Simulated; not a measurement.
# Cu2W2O8, PBE: a self-consistent calculation at fixed positions

Program: an electronic-structure code (development build), plane waves with its own PAW datasets. The cell is disordered. It was generated, and needn't be a real material.

## Input

Lengths are in Å, energies in eV and positions fractional. Keys for the starting density, mixing and convergence are left out.

```yaml
crystal:
  lattice:
    - [5.319256, -0.980456, -0.24106]
    - [0.135368, 4.407609, 0.678348]
    - [-0.447648, -0.205479, 5.822126]
  atoms:
    - { symbol: Cu, position: [0.510001, 0.654143, 0.568642] }
    - { symbol: Cu, position: [0.226397, 0.062001, 0.292071] }
    - { symbol: W, position: [0.615114, 0.828225, 0.034601] }
    - { symbol: W, position: [0.980159, 0.46567, 0.513677] }
    - { symbol: O, position: [0.762197, 0.339566, 0.140271] }
    - { symbol: O, position: [0.903612, 0.866314, 0.73666] }
    - { symbol: O, position: [0.304612, 0.292271, 0.799228] }
    - { symbol: O, position: [0.186119, 0.926681, 0.926708] }
    - { symbol: O, position: [0.01954, 0.638357, 0.107509] }
    - { symbol: O, position: [0.597449, 0.146454, 0.627545] }
    - { symbol: O, position: [0.050208, 0.310404, 0.967238] }
    - { symbol: O, position: [0.827503, 0.953886, 0.412884] }
kpoints:
  mp_grid: { grid: [4, 4, 3], shift: [0.0, 0.0, 0.0] }
magnetization:
  spin_polarized: false
scf:
  occupations: { method: fermi_dirac }
  lower_state_search: "off"
hamiltonian:
  pseudopotentials: { kind: paw }
  xc: pbe
basis:
  ecutwfc: 420
```

## Result

- Free energy: -38528.2593 eV per cell, -3210.6883 eV per atom (its zero depends on the PAW datasets)
- Energy extrapolated to zero smearing: -38528.0817 eV per cell
- Valence electrons: 114
- k-points at the start of the run: 26
- Spin: not polarised

Electrons near each atom are the smooth valence density's integral over a sphere (radii in Å: Cu 1.40, W 1.40, O 0.95). The spheres may overlap, only waves up to 11 Å⁻¹ are summed, and the values aren't ionic charges.

| Atom | Electrons |
|---|---|
| Cu 1 | 18.38 |
| Cu 2 | 18.21 |
| W 3 | 11.68 |
| W 4 | 11.72 |
| O 5 | 5.45 |
| O 6 | 5.41 |
| O 7 | 5.38 |
| O 8 | 5.42 |
| O 9 | 5.43 |
| O 10 | 5.40 |
| O 11 | 5.37 |
| O 12 | 5.46 |

Long-wave Fourier components of the smooth valence density, as its integral over the cell times exp(-iG·r), in electrons:

| h k l | d, Å | Re | Im |
|---|---|---|---|
| 0 0 1 | 5.777 | -10.0 | -3.34 |
| 1 0 0 | 5.323 | 1.62 | -3.34 |
| 0 1 0 | 4.386 | 7.76 | 7.17 |
| 1 0 -1 | 4.119 | 15.4 | 7.87 |
| 1 0 1 | 3.738 | 1.81 | -12.0 |
| 0 1 1 | 3.672 | 2.22 | -15.5 |
| 1 -1 0 | 3.654 | 10.8 | 3.06 |
| 0 1 -1 | 3.338 | 13.2 | 8.24 |
| 1 -1 -1 | 3.320 | 9.04 | -10.1 |
| 1 1 0 | 3.167 | -10.7 | -21.5 |
| 1 -1 1 | 2.899 | -19.1 | -1.94 |
| 0 0 2 | 2.889 | 10.6 | -9.61 |
| 1 1 1 | 2.793 | -20.1 | 7.60 |
| 1 1 -1 | 2.762 | 6.89 | 0.60 |

This state isn't known to be the ground state.
